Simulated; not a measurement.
# Pb2Ti2O6, r2SCAN: a self-consistent calculation at fixed positions

Program: an electronic-structure code (development build), plane waves with its own PAW datasets. The cell matches entry 2107533 of the Crystallography Open Database, at 0.975 times its volume per atom.

## Input

Lengths are in Å, energies in eV and positions fractional. Keys for the starting density, mixing and convergence are left out.

```yaml
crystal:
  lattice:
    - [3.93717129, 3.93717129, 0.0]
    - [3.93717129, -3.93717129, 0.0]
    - [0.0, 0.0, 3.93717129]
  atoms:
    - { symbol: Pb, position: [0.0, 0.0, 0.0] }
    - { symbol: Pb, position: [0.5, 0.5, 0.0] }
    - { symbol: Ti, position: [0.0, 0.5, 0.5] }
    - { symbol: Ti, position: [0.5, 0.0, 0.5] }
    - { symbol: O, position: [0.25, 0.75, 0.5] }
    - { symbol: O, position: [0.75, 0.25, 0.5] }
    - { symbol: O, position: [0.25, 0.25, 0.5] }
    - { symbol: O, position: [0.75, 0.75, 0.5] }
    - { symbol: O, position: [0.0, 0.5, 0.0] }
    - { symbol: O, position: [0.5, 0.0, 0.0] }
kpoints:
  mp_grid: { grid: [3, 3, 5], shift: [0.0, 0.0, 0.5] }
magnetization:
  spin_polarized: true
scf:
  occupations: { method: fermi_dirac, width: 0.0794 }
hamiltonian:
  pseudopotentials: { kind: paw }
  xc: r2scan
basis:
  ecutwfc: 500
```

## Result

- Free energy: -32271.5271 eV per cell, -3227.1527 eV per atom (its zero depends on the PAW datasets)
- Energy extrapolated to zero smearing: -32271.5271 eV per cell
- Valence electrons: 88
- k-points at the start of the run: 9
- Spin: collinear, with every site's spin moment under 0.01 μB

Electrons near each atom are the smooth valence density's integral over a sphere (radii in Å: Pb 1.40, Ti 1.40, O 0.95). The spheres may overlap, only waves up to 11 Å⁻¹ are summed, and the values aren't ionic charges.

| Atom | Electrons |
|---|---|
| Pb 1 | 11.78 |
| Pb 2 | 11.78 |
| Ti 3 | 11.86 |
| Ti 4 | 11.86 |
| O 5 | 5.74 |
| O 6 | 5.74 |
| O 7 | 5.74 |
| O 8 | 5.74 |
| O 9 | 5.74 |
| O 10 | 5.74 |

Long-wave Fourier components of the smooth valence density, as its integral over the cell times exp(-iG·r), in electrons:

| h k l | d, Å | Re | Im |
|---|---|---|---|
| 0 0 1 | 3.937 | -8.70 | 0.00 |
| 1 1 0 | 3.937 | -8.70 | 0.00 |
| 1 -1 0 | 3.937 | -8.70 | 0.00 |
| 0 2 0 | 2.784 | 18.5 | 0.00 |
| 1 1 1 | 2.784 | 18.6 | 0.00 |
| 1 1 -1 | 2.784 | 18.6 | 0.00 |
| 1 -1 1 | 2.784 | 18.6 | 0.00 |
| 1 -1 -1 | 2.784 | 18.6 | 0.00 |
| 2 0 0 | 2.784 | 18.5 | 0.00 |
| 0 2 1 | 2.273 | 21.1 | 0.00 |
| 0 2 -1 | 2.273 | 21.1 | 0.00 |
| 2 0 1 | 2.273 | 21.1 | 0.00 |
| 2 0 -1 | 2.273 | 21.1 | 0.00 |
| 0 0 2 | 1.969 | 35.6 | 0.00 |

This state isn't known to be the ground state.
